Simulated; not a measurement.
# Pr4Si7GeOs8, a composed functional: a self-consistent calculation at fixed positions

Program: an electronic-structure code (development build), plane waves with its own PAW datasets. The cell is a crystal's, with a point defect. It was generated, and needn't be a real material.

## Input

Lengths are in Å, energies in eV and positions fractional. Keys for the starting density, mixing and convergence are left out.

```yaml
crystal:
  lattice:
    - [2.09241, 6.301221, 4.988051]
    - [6.358894, -2.197967, 5.076878]
    - [2.098914, 2.160387, -5.066535]
  atoms:
    - { symbol: Pr, position: [0.990235, 0.000677, 0.011088] }
    - { symbol: Pr, position: [0.994022, 0.501273, 0.493559] }
    - { symbol: Pr, position: [0.501193, 0.251435, 0.743895] }
    - { symbol: Pr, position: [0.505136, 0.736543, 0.246858] }
    - { symbol: Si, position: [0.183432, 0.104945, 0.541329] }
    - { symbol: Si, position: [0.188235, 0.591773, 0.033788] }
    - { symbol: Si, position: [0.703203, 0.321381, 0.281156] }
    - { symbol: Ge, position: [0.692432, 0.842476, 0.804282] }
    - { symbol: Si, position: [0.319453, 0.150085, 0.228852] }
    - { symbol: Si, position: [0.332527, 0.64394, 0.705678] }
    - { symbol: Si, position: [0.813443, 0.403527, 0.965467] }
    - { symbol: Si, position: [0.822605, 0.90573, 0.466393] }
    - { symbol: Os, position: [0.372892, 0.445072, 0.311693] }
    - { symbol: Os, position: [0.370327, 0.931906, 0.824349] }
    - { symbol: Os, position: [0.864603, 0.178715, 0.552421] }
    - { symbol: Os, position: [0.887955, 0.68303, 0.05141] }
    - { symbol: Os, position: [0.11138, 0.317526, 0.943332] }
    - { symbol: Os, position: [0.128842, 0.807516, 0.442108] }
    - { symbol: Os, position: [0.622698, 0.058692, 0.198706] }
    - { symbol: Os, position: [0.633223, 0.557053, 0.718837] }
kpoints:
  mp_grid: { grid: [3, 3, 3], shift: [0.0, 0.5, 0.0] }
magnetization:
  spin_polarized: false
scf:
  occupations: { method: cold, width: 0.2423 }
  lower_state_search: "off"
hamiltonian:
  pseudopotentials: { kind: paw }
  xc: { exchange: { pbe: 0.64, rpw86: 0.36 }, correlation: lyp }
basis:
  ecutwfc: 420
```

## Result

- Free energy: -127782.3908 eV per cell, -6389.1195 eV per atom (its zero depends on the PAW datasets)
- Energy extrapolated to zero smearing: -127782.2597 eV per cell
- Valence electrons: 222
- k-points at the start of the run: 14
- Spin: not polarised

Electrons near each atom are the smooth valence density's integral over a sphere (radii in Å: Pr 1.40, Si 1.40, Ge 1.40, Os 1.40). The spheres may overlap, only waves up to 11 Å⁻¹ are summed, and the values aren't ionic charges.

| Atom | Electrons |
|---|---|
| Pr 1 | 10.44 |
| Pr 2 | 10.42 |
| Pr 3 | 10.42 |
| Pr 4 | 10.42 |
| Si 5 | 3.76 |
| Si 6 | 3.98 |
| Si 7 | 3.91 |
| Ge 8 | 13.62 |
| Si 9 | 3.84 |
| Si 10 | 4.09 |
| Si 11 | 4.10 |
| Si 12 | 4.02 |
| Os 13 | 14.98 |
| Os 14 | 14.94 |
| Os 15 | 15.11 |
| Os 16 | 15.08 |
| Os 17 | 14.98 |
| Os 18 | 14.97 |
| Os 19 | 15.09 |
| Os 20 | 15.09 |

Long-wave Fourier components of the smooth valence density, as its integral over the cell times exp(-iG·r), in electrons:

| h k l | d, Å | Re | Im |
|---|---|---|---|
| 1 0 0 | 7.763 | -1.74 | 11.4 |
| 0 1 0 | 7.479 | 3.45 | 9.06 |
| 1 1 0 | 6.561 | -6.84 | 3.43 |
| 0 0 1 | 5.531 | 5.72 | 7.82 |
| 0 1 -1 | 5.323 | 7.55 | 1.96 |
| 1 1 -1 | 5.048 | -68.4 | 4.38 |
| 1 -1 0 | 4.678 | 2.41 | 8.46 |
| 1 0 -1 | 4.570 | 9.05 | 7.33 |
| 1 0 1 | 4.442 | -10.5 | -0.04 |
| 2 1 0 | 4.023 | -1.32 | -7.69 |
| 1 -1 1 | 3.937 | 19.1 | 8.24 |
| 1 2 0 | 3.904 | 13.4 | -4.78 |
| 0 1 1 | 3.897 | 9.84 | 7.89 |
| 2 0 0 | 3.882 | 13.1 | -4.20 |

This state isn't known to be the ground state.
